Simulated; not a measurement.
# Ga2H2SrIn5IrLu, a composed functional: a self-consistent calculation at fixed positions

Program: an electronic-structure code (development build), plane waves with its own PAW datasets. The cell is a stack of two films. It was generated, and needn't be a real material.

## Input

Lengths are in Å, energies in eV and positions fractional. Keys for the starting density, mixing and convergence are left out.

```yaml
crystal:
  lattice:
    - [4.790124, -0.063943, 0.017665]
    - [-0.061846, 4.601653, -0.007465]
    - [0.045159, -0.019732, 12.110451]
  atoms:
    - { symbol: Ga, position: [0.954064, 0.303867, 0.26272] }
    - { symbol: Ga, position: [0.89209, 0.301689, 0.053823] }
    - { symbol: H, position: [0.314253, 0.307742, 0.265004] }
    - { symbol: H, position: [0.523896, 0.30663, 0.050311] }
    - { symbol: Sr, position: [0.428833, 0.806491, 0.155809] }
    - { symbol: In, position: [0.77363, 0.448398, 0.443842] }
    - { symbol: Ir, position: [0.275362, 0.951617, 0.762924] }
    - { symbol: In, position: [0.773729, 0.952445, 0.637215] }
    - { symbol: In, position: [0.277973, 0.445996, 0.635015] }
    - { symbol: In, position: [0.765807, 0.947334, 0.893929] }
    - { symbol: In, position: [0.274516, 0.44372, 0.890759] }
    - { symbol: Lu, position: [0.277527, 0.946208, 0.446008] }
kpoints:
  mp_grid: { grid: [4, 4, 2], shift: [0.0, 0.0, 0.5] }
magnetization:
  spin_polarized: false
scf:
  occupations: { method: methfessel_paxton, width: 0.0625 }
  lower_state_search: "off"
hamiltonian:
  pseudopotentials: { kind: paw }
  xc: { exchange: { b88: 0.84, slater: 0.16 }, correlation: pbe }
basis:
  ecutwfc: 420
```

## Result

- Free energy: -65646.4831 eV per cell, -5470.5403 eV per atom (its zero depends on the PAW datasets)
- Energy extrapolated to zero smearing: -65646.4823 eV per cell
- Valence electrons: 145
- k-points at the start of the run: 16
- Spin: not polarised

Electrons near each atom are the smooth valence density's integral over a sphere (radii in Å: Ga 1.40, H 0.66, Sr 1.40, In 1.40, Ir 1.40, Lu 1.40). The spheres may overlap, only waves up to 11 Å⁻¹ are summed, and the values aren't ionic charges.

| Atom | Electrons |
|---|---|
| Ga 1 | 12.15 |
| Ga 2 | 12.13 |
| H 3 | 0.62 |
| H 4 | 0.63 |
| Sr 5 | 7.98 |
| In 6 | 11.55 |
| Ir 7 | 15.92 |
| In 8 | 11.46 |
| In 9 | 11.50 |
| In 10 | 11.50 |
| In 11 | 11.48 |
| Lu 12 | 22.72 |

Long-wave Fourier components of the smooth valence density, as its integral over the cell times exp(-iG·r), in electrons:

| h k l | d, Å | Re | Im |
|---|---|---|---|
| 0 0 1 | 12.110 | -13.2 | 12.6 |
| 0 0 2 | 6.055 | 7.32 | 10.2 |
| 1 0 0 | 4.789 | 6.78 | -17.5 |
| 0 1 0 | 4.600 | 17.7 | -8.81 |
| 1 0 1 | 4.464 | 16.7 | 4.15 |
| 1 0 -1 | 4.442 | -7.40 | 23.4 |
| 0 1 -1 | 4.305 | 1.70 | -21.6 |
| 0 1 1 | 4.296 | -21.8 | 3.61 |
| 0 0 3 | 4.037 | -8.02 | -10.1 |
| 1 0 2 | 3.770 | 7.90 | 7.92 |
| 1 0 -2 | 3.743 | -11.0 | 7.63 |
| 0 1 -2 | 3.669 | -0.71 | -7.88 |
| 0 1 2 | 3.658 | -6.04 | 6.68 |
| 1 -1 0 | 3.363 | -19.0 | 12.2 |

This state isn't known to be the ground state.
